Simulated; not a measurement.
# P2Ir2Sr, a composed functional: a self-consistent calculation at fixed positions

Program: an electronic-structure code (development build), plane waves with its own PAW datasets. The cell is a known structure type with other elements put in, at an estimated volume. It was generated, and needn't be a real material.

## Input

Lengths are in Å, energies in eV and positions fractional. Keys for the starting density, mixing and convergence are left out.

```yaml
crystal:
  lattice:
    - [0.0, 3.92869016, 0.0]
    - [3.92869016, 0.0, 0.0]
    - [1.96434457, 1.96434457, -6.25842498]
  atoms:
    - { symbol: P, position: [0.3523, 0.3523, 0.2954], spin: 0.0 }
    - { symbol: P, position: [0.6477, 0.6477, 0.7046], spin: 0.0 }
    - { symbol: Ir, position: [0.75, 0.25, 0.5], spin: 1.0 }
    - { symbol: Ir, position: [0.25, 0.75, 0.5], spin: -1.0 }
    - { symbol: Sr, position: [0.0, 0.0, 0.0], spin: 0.0 }
kpoints:
  mp_grid: { grid: [3, 3, 2], shift: [0, 0, 0] }
magnetization:
  spin_polarized: true
scf:
  occupations: { method: fermi_dirac, width: 0.0189 }
hamiltonian:
  pseudopotentials: { kind: paw }
  xc:
    exchange: pbe
    correlation: pbe
    exx: { coeff: 0.401, omega: 0.309 }
basis:
  ecutwfc: 420
```

## Result

The hybrid ran on the mesh above. Its free energy and density were then corrected to a 5×5×3 mesh, by adding the change that a PBE run showed between the two meshes.

- Free energy: -28942.0326 eV per cell, -5788.4065 eV per atom (its zero depends on the PAW datasets)
- Valence electrons: 54
- Spin: collinear
- Total spin moment of the cell: about 0.1 μB

Electrons near each atom are the smooth valence density's integral over a sphere (radii in Å: P 1.39, Ir 1.40, Sr 1.40). The spheres may overlap, only waves up to 11 Å⁻¹ are summed, and the values aren't ionic charges. The spin moments are the program's own, from other spheres that don't overlap.

| Atom | Electrons | Spin moment, μB |
|---|---|---|
| P 1 | 5.16 | 0.00 |
| P 2 | 5.16 | 0.00 |
| Ir 3 | 16.42 | 0.01 |
| Ir 4 | 16.42 | 0.01 |
| Sr 5 | 7.98 | 0.02 |

Long-wave Fourier components of the smooth valence density, as the integral over the cell of the density times exp(-iG·r), in electrons:

| h k l | d, Å | Re | Im |
|---|---|---|---|
| 0 0 1 | 6.258 | -24.1 | 0.00 |
| 0 1 1 | 3.748 | 2.60 | 0.00 |
| 1 0 1 | 3.748 | 2.63 | 0.00 |
| 0 1 0 | 3.748 | 2.60 | 0.00 |
| 1 0 0 | 3.748 | 2.63 | 0.00 |
| 0 0 2 | 3.129 | 22.1 | 0.00 |
| 0 1 2 | 2.860 | 7.12 | 0.00 |
| 0 1 -1 | 2.860 | 7.11 | 0.00 |
| 1 0 2 | 2.860 | 7.16 | 0.00 |
| 1 0 -1 | 2.860 | 7.16 | 0.00 |
| 1 1 1 | 2.778 | -11.3 | 0.00 |
| 1 -1 0 | 2.778 | -11.3 | 0.00 |
| 1 1 0 | 2.539 | 19.7 | 0.00 |
| 1 1 2 | 2.539 | 19.6 | 0.00 |

This state isn't known to be the ground state. The atoms' spin moments are those before the correction to the finer mesh.
